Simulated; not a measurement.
# Rb2PtCl6, a composed functional: a self-consistent calculation at fixed positions

Program: an electronic-structure code (development build), plane waves with its own PAW datasets. The cell matches entry 1010398 of the Crystallography Open Database, at 1.040 times its volume per atom.

## Input

Lengths are in Å, energies in eV and positions fractional. Keys for the starting density, mixing and convergence are left out.

```yaml
crystal:
  lattice:
    - [0.0, 5.005928, 5.005928]
    - [5.005928, 0.0, 5.005928]
    - [5.005928, 5.005928, 0.0]
  atoms:
    - { symbol: Rb, position: [0.25, 0.25, 0.25] }
    - { symbol: Rb, position: [0.75, 0.75, 0.75] }
    - { symbol: Pt, position: [0.0, 0.0, 0.0] }
    - { symbol: Cl, position: [0.76, 0.24, 0.24] }
    - { symbol: Cl, position: [0.24, 0.76, 0.24] }
    - { symbol: Cl, position: [0.24, 0.76, 0.76] }
    - { symbol: Cl, position: [0.76, 0.24, 0.76] }
    - { symbol: Cl, position: [0.24, 0.24, 0.76] }
    - { symbol: Cl, position: [0.76, 0.76, 0.24] }
kpoints:
  mp_grid: { grid: [3, 3, 3], shift: [0.0, 0.0, 0.0] }
magnetization:
  spin_polarized: false
scf:
  occupations: { method: fermi_dirac, width: 0.0137 }
  lower_state_search: "off"
hamiltonian:
  pseudopotentials: { kind: paw }
  xc: { exchange: r2scan, correlation: pbe }
basis:
  ecutwfc: 500
```

## Result

- Free energy: -25605.3163 eV per cell, -2845.0351 eV per atom (its zero depends on the PAW datasets)
- Energy extrapolated to zero smearing: -25605.3163 eV per cell
- Valence electrons: 78
- k-points at the start of the run: 4
- Spin: not polarised

Electrons near each atom are the smooth valence density's integral over a sphere (radii in Å: Rb 1.40, Pt 1.40, Cl 1.28). The spheres may overlap, only waves up to 11 Å⁻¹ are summed, and the values aren't ionic charges.

| Atom | Electrons |
|---|---|
| Rb 1 | 7.46 |
| Rb 2 | 7.46 |
| Pt 3 | 16.85 |
| Cl 4 | 6.22 |
| Cl 5 | 6.22 |
| Cl 6 | 6.22 |
| Cl 7 | 6.22 |
| Cl 8 | 6.22 |
| Cl 9 | 6.22 |

Long-wave Fourier components of the smooth valence density, as its integral over the cell times exp(-iG·r), in electrons:

| h k l | d, Å | Re | Im |
|---|---|---|---|
| 0 0 1 | 5.780 | 17.5 | 0.00 |
| 0 1 0 | 5.780 | 17.5 | 0.00 |
| 1 0 0 | 5.780 | 17.5 | 0.00 |
| 1 1 1 | 5.780 | 17.5 | 0.00 |
| 0 1 1 | 5.006 | 12.6 | 0.00 |
| 1 0 1 | 5.006 | 12.6 | 0.00 |
| 1 1 0 | 5.006 | 12.6 | 0.00 |
| 0 1 -1 | 3.540 | 13.6 | 0.00 |
| 1 0 -1 | 3.540 | 13.6 | 0.00 |
| 1 1 2 | 3.540 | 13.6 | 0.00 |
| 1 2 1 | 3.540 | 13.6 | 0.00 |
| 1 -1 0 | 3.540 | 13.6 | 0.00 |
| 2 1 1 | 3.540 | 13.6 | 0.00 |
| 0 1 2 | 3.019 | 10.3 | 0.00 |

This state isn't known to be the ground state.
